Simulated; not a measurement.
# N2Mg4F2, PBE: a self-consistent calculation at fixed positions

Program: an electronic-structure code (development build), plane waves with its own PAW datasets. The cell is disordered. It was generated, and needn't be a real material.

## Input

Lengths are in Å, energies in eV and positions fractional. Keys for the starting density, mixing and convergence are left out.

```yaml
crystal:
  lattice:
    - [4.650613, -0.436156, 0.145013]
    - [0.188076, 5.619232, 0.936803]
    - [-0.827249, -0.769787, 3.648159]
  atoms:
    - { symbol: "N", position: [0.725322, 0.183775, 0.257369] }
    - { symbol: "N", position: [0.56703, 0.965253, 0.904061] }
    - { symbol: Mg, position: [0.121891, 0.862305, 0.574474] }
    - { symbol: Mg, position: [0.079835, 0.52153, 0.033133] }
    - { symbol: Mg, position: [0.363305, 0.279536, 0.571909] }
    - { symbol: Mg, position: [0.600692, 0.680914, 0.423839] }
    - { symbol: F, position: [0.137632, 0.071664, 0.073074] }
    - { symbol: F, position: [0.799401, 0.215111, 0.827814] }
kpoints:
  mp_grid: { grid: [4, 3, 5], shift: [0.5, 0.0, 0.5] }
magnetization:
  spin_polarized: false
scf:
  occupations: { method: fermi_dirac }
  lower_state_search: "off"
hamiltonian:
  pseudopotentials: { kind: paw }
  xc: pbe
basis:
  ecutwfc: 420
```

## Result

- Free energy: -10070.2144 eV per cell, -1258.7768 eV per atom (its zero depends on the PAW datasets)
- Energy extrapolated to zero smearing: -10070.1533 eV per cell
- Valence electrons: 64
- k-points at the start of the run: 30
- Spin: not polarised

Electrons near each atom are the smooth valence density's integral over a sphere (radii in Å: N 1.02, Mg 1.40, F 0.96). The spheres may overlap, only waves up to 11 Å⁻¹ are summed, and the values aren't ionic charges.

| Atom | Electrons |
|---|---|
| N 1 | 4.48 |
| N 2 | 4.54 |
| Mg 3 | 9.17 |
| Mg 4 | 9.11 |
| Mg 5 | 9.14 |
| Mg 6 | 9.08 |
| F 7 | 6.73 |
| F 8 | 6.73 |

Long-wave Fourier components of the smooth valence density, as its integral over the cell times exp(-iG·r), in electrons:

| h k l | d, Å | Re | Im |
|---|---|---|---|
| 0 1 0 | 5.682 | 5.13 | -5.01 |
| 1 0 0 | 4.598 | 2.57 | -4.10 |
| 0 0 1 | 3.759 | -2.10 | 2.58 |
| 1 -1 0 | 3.690 | -0.65 | -1.22 |
| 1 1 0 | 3.469 | 1.94 | 0.34 |
| 0 1 -1 | 3.223 | -3.23 | -11.2 |
| 1 0 -1 | 3.188 | 10.5 | 1.50 |
| 0 1 1 | 3.053 | 4.40 | -3.39 |
| 0 2 0 | 2.841 | -6.01 | -5.14 |
| 1 1 -1 | 2.788 | -0.12 | -2.54 |
| 1 -1 -1 | 2.773 | -19.0 | 13.0 |
| 1 0 1 | 2.694 | 13.4 | 1.86 |
| 1 -1 1 | 2.513 | -12.2 | 5.45 |
| 1 -2 0 | 2.488 | 2.12 | -9.19 |

This state isn't known to be the ground state.
